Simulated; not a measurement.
# Cl6Cs2Tb, r2SCAN: a self-consistent calculation at fixed positions

Program: an electronic-structure code (development build), plane waves with its own PAW datasets. The cell is a known structure type with other elements put in, then strained and with its atoms displaced. It was generated, and needn't be a real material.

## Input

Lengths are in Å, energies in eV and positions fractional. Keys for the starting density, mixing and convergence are left out.

```yaml
crystal:
  lattice:
    - [-0.009977, 5.424479, 5.332694]
    - [5.463165, -0.079548, 5.402264]
    - [5.427096, 5.45798, -0.043478]
  atoms:
    - { symbol: Cl, position: [0.741286, 0.250668, 0.249665] }
    - { symbol: Cl, position: [0.261504, 0.75245, 0.253163] }
    - { symbol: Cl, position: [0.244561, 0.757829, 0.746145] }
    - { symbol: Cl, position: [0.748964, 0.248791, 0.73784] }
    - { symbol: Cl, position: [0.245274, 0.258824, 0.743105] }
    - { symbol: Cl, position: [0.756659, 0.748333, 0.248091] }
    - { symbol: Cs, position: [0.250283, 0.259462, 0.249817] }
    - { symbol: Cs, position: [0.742612, 0.738381, 0.762664] }
    - { symbol: Tb, position: [0.00402, 0.998513, 0.999709] }
kpoints:
  mp_grid: { grid: [3, 3, 3], shift: [0.0, 0.5, 0.5] }
magnetization:
  spin_polarized: false
scf:
  occupations: { method: gaussian, width: 0.0238 }
  lower_state_search: standard
hamiltonian:
  pseudopotentials: { kind: paw }
  xc: r2scan
basis:
  ecutwfc: 500
```

## Result

- Free energy: -27842.8305 eV per cell, -3093.6478 eV per atom (its zero depends on the PAW datasets)
- Energy extrapolated to zero smearing: -27842.8261 eV per cell
- Valence electrons: 79
- k-points at the start of the run: 14
- Spin: not polarised

Electrons near each atom are the smooth valence density's integral over a sphere (radii in Å: Cl 1.28, Cs 1.40, Tb 1.40). The spheres may overlap, only waves up to 11 Å⁻¹ are summed, and the values aren't ionic charges.

| Atom | Electrons |
|---|---|
| Cl 1 | 6.16 |
| Cl 2 | 6.14 |
| Cl 3 | 6.17 |
| Cl 4 | 6.12 |
| Cl 5 | 6.15 |
| Cl 6 | 6.15 |
| Cs 7 | 6.67 |
| Cs 8 | 6.67 |
| Tb 9 | 16.58 |

Long-wave Fourier components of the smooth valence density, as its integral over the cell times exp(-iG·r), in electrons:

| h k l | d, Å | Re | Im |
|---|---|---|---|
| 0 1 0 | 6.352 | 15.4 | 0.15 |
| 0 0 1 | 6.297 | 15.9 | -0.01 |
| 1 0 0 | 6.245 | 15.7 | -0.41 |
| 1 1 1 | 6.230 | 16.1 | -0.21 |
| 1 0 1 | 5.480 | 14.9 | 0.82 |
| 0 1 1 | 5.450 | 14.8 | 1.07 |
| 1 1 0 | 5.388 | 14.9 | -0.49 |
| 0 1 -1 | 3.883 | 13.1 | 0.92 |
| 1 -1 0 | 3.881 | 13.1 | -0.58 |
| 1 1 2 | 3.848 | 13.0 | -0.95 |
| 1 2 1 | 3.841 | 12.8 | -0.03 |
| 1 0 -1 | 3.823 | 12.9 | -0.37 |
| 2 1 1 | 3.803 | 12.9 | 0.72 |
| 1 -1 1 | 3.326 | 13.0 | -0.42 |

This state isn't known to be the ground state.
